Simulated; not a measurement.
# NaHF2, a composed functional: a self-consistent calculation at fixed positions

Program: an electronic-structure code (development build), plane waves with its own PAW datasets. The cell is disordered. It was generated, and needn't be a real material.

## Input

Lengths are in Å, energies in eV and positions fractional. Keys for the starting density, mixing and convergence are left out.

```yaml
crystal:
  lattice:
    - [3.508862, 0.151912, 0.012486]
    - [0.075082, 3.887546, 0.083354]
    - [0.153821, -0.041405, 3.673556]
  atoms:
    - { symbol: Na, position: [0.097743, 0.891524, 0.690608] }
    - { symbol: H, position: [0.581329, 0.343413, 0.880769] }
    - { symbol: F, position: [0.009027, 0.418693, 0.179374] }
    - { symbol: F, position: [0.607427, 0.065364, 0.208924] }
kpoints:
  mp_grid: { grid: [5, 5, 5], shift: [0.0, 0.5, 0.0] }
magnetization:
  spin_polarized: false
scf:
  occupations: { method: fermi_dirac }
  lower_state_search: "off"
hamiltonian:
  pseudopotentials: { kind: paw }
  xc:
    exchange: { pbe: { weight: 1.0, kappa: 0.504, mu: 0.1409 } }
    correlation: pbesol
basis:
  ecutwfc: 420
```

## Result

- Free energy: -3093.1068 eV per cell, -773.2767 eV per atom (its zero depends on the PAW datasets)
- Energy extrapolated to zero smearing: -3093.0999 eV per cell
- Valence electrons: 24
- k-points at the start of the run: 63
- Spin: not polarised

Electrons near each atom are the smooth valence density's integral over a sphere (radii in Å: Na 1.40, H 0.66, F 0.96). The spheres may overlap, only waves up to 11 Å⁻¹ are summed, and the values aren't ionic charges.

| Atom | Electrons |
|---|---|
| Na 1 | 8.18 |
| H 2 | 0.33 |
| F 3 | 6.57 |
| F 4 | 6.57 |

Long-wave Fourier components of the smooth valence density, as its integral over the cell times exp(-iG·r), in electrons:

| h k l | d, Å | Re | Im |
|---|---|---|---|
| 0 1 0 | 3.881 | 5.58 | -1.29 |
| 0 0 1 | 3.673 | 1.97 | -4.34 |
| 1 0 0 | 3.502 | 6.67 | -0.52 |
| 1 1 0 | 2.684 | -0.37 | 2.88 |
| 0 1 1 | 2.679 | -10.4 | 0.73 |
| 0 1 -1 | 2.657 | 5.01 | -7.20 |
| 1 0 1 | 2.592 | 5.03 | 5.97 |
| 1 -1 0 | 2.523 | -7.13 | -2.39 |
| 1 0 -1 | 2.480 | -6.74 | -1.73 |
| 1 1 1 | 2.209 | -2.58 | 11.1 |
| 1 1 -1 | 2.128 | -5.50 | -10.5 |
| 1 -1 1 | 2.106 | 5.11 | 11.4 |
| 1 -1 -1 | 2.054 | -11.0 | -5.22 |
| 0 2 0 | 1.941 | 5.55 | 5.72 |

This state isn't known to be the ground state.
